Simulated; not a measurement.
# Hg2Nd2Rb2C6, PBE: a self-consistent calculation at fixed positions

Program: an electronic-structure code (development build), plane waves with its own PAW datasets. The cell is a known structure type with other elements put in, at an estimated volume. It was generated, and needn't be a real material.

## Input

Lengths are in Å, energies in eV and positions fractional. Keys for the starting density, mixing and convergence are left out.

```yaml
crystal:
  lattice:
    - [3.771433, 0.0, 0.0]
    - [1.885716, -6.886519, 0.0]
    - [0.0, 0.0, -9.775678]
  atoms:
    - { symbol: Hg, position: [0.45548, 0.08904, 0.75] }
    - { symbol: Hg, position: [0.54452, 0.91096, 0.25] }
    - { symbol: Nd, position: [0.0, 0.0, 0.0] }
    - { symbol: Nd, position: [0.0, 0.0, 0.5] }
    - { symbol: Rb, position: [0.7432, 0.5136, 0.75] }
    - { symbol: Rb, position: [0.2568, 0.4864, 0.25] }
    - { symbol: C, position: [0.37569, 0.24862, 0.95219] }
    - { symbol: C, position: [0.62431, 0.75138, 0.45219] }
    - { symbol: C, position: [0.62431, 0.75138, 0.04781] }
    - { symbol: C, position: [0.37569, 0.24862, 0.54781] }
    - { symbol: C, position: [0.06176, 0.87648, 0.75] }
    - { symbol: C, position: [0.93824, 0.12352, 0.25] }
kpoints:
  mp_grid: { grid: [5, 3, 2], shift: [0.5, 0.5, 0.0] }
magnetization:
  spin_polarized: false
scf:
  occupations: { method: fermi_dirac, width: 0.0681 }
  lower_state_search: "off"
hamiltonian:
  pseudopotentials: { kind: paw }
  xc: pbe
basis:
  ecutwfc: 420
```

## Result

- Free energy: -50307.6568 eV per cell, -4192.3047 eV per atom (its zero depends on the PAW datasets)
- Energy extrapolated to zero smearing: -50307.4232 eV per cell
- Valence electrons: 110
- k-points at the start of the run: 16
- Spin: not polarised

Electrons near each atom are the smooth valence density's integral over a sphere (radii in Å: Hg 1.40, Nd 1.40, Rb 1.40, C 1.06). The spheres may overlap, only waves up to 11 Å⁻¹ are summed, and the values aren't ionic charges.

| Atom | Electrons |
|---|---|
| Hg 1 | 18.79 |
| Hg 2 | 18.79 |
| Nd 3 | 11.61 |
| Nd 4 | 11.61 |
| Rb 5 | 7.48 |
| Rb 6 | 7.48 |
| C 7 | 3.30 |
| C 8 | 3.30 |
| C 9 | 3.30 |
| C 10 | 3.30 |
| C 11 | 3.34 |
| C 12 | 3.34 |

Long-wave Fourier components of the smooth valence density, as its integral over the cell times exp(-iG·r), in electrons:

| h k l | d, Å | Re | Im |
|---|---|---|---|
| 0 1 0 | 6.886 | 44.5 | 0.00 |
| 0 1 1 | 5.630 | 16.3 | 0.00 |
| 0 1 -1 | 5.630 | -16.3 | 0.00 |
| 0 0 2 | 4.888 | -21.0 | 0.00 |
| 0 1 2 | 3.986 | -1.02 | 0.00 |
| 0 1 -2 | 3.986 | -1.02 | 0.00 |
| 1 0 0 | 3.638 | -14.5 | 0.00 |
| 1 1 0 | 3.638 | -14.5 | 0.00 |
| 0 2 0 | 3.443 | 26.3 | 0.00 |
| 1 0 1 | 3.409 | 2.01 | 0.00 |
| 1 0 -1 | 3.409 | -2.01 | 0.00 |
| 1 1 1 | 3.409 | -2.01 | 0.00 |
| 1 1 -1 | 3.409 | 2.01 | 0.00 |
| 0 2 1 | 3.248 | 20.3 | 0.00 |

This state isn't known to be the ground state.
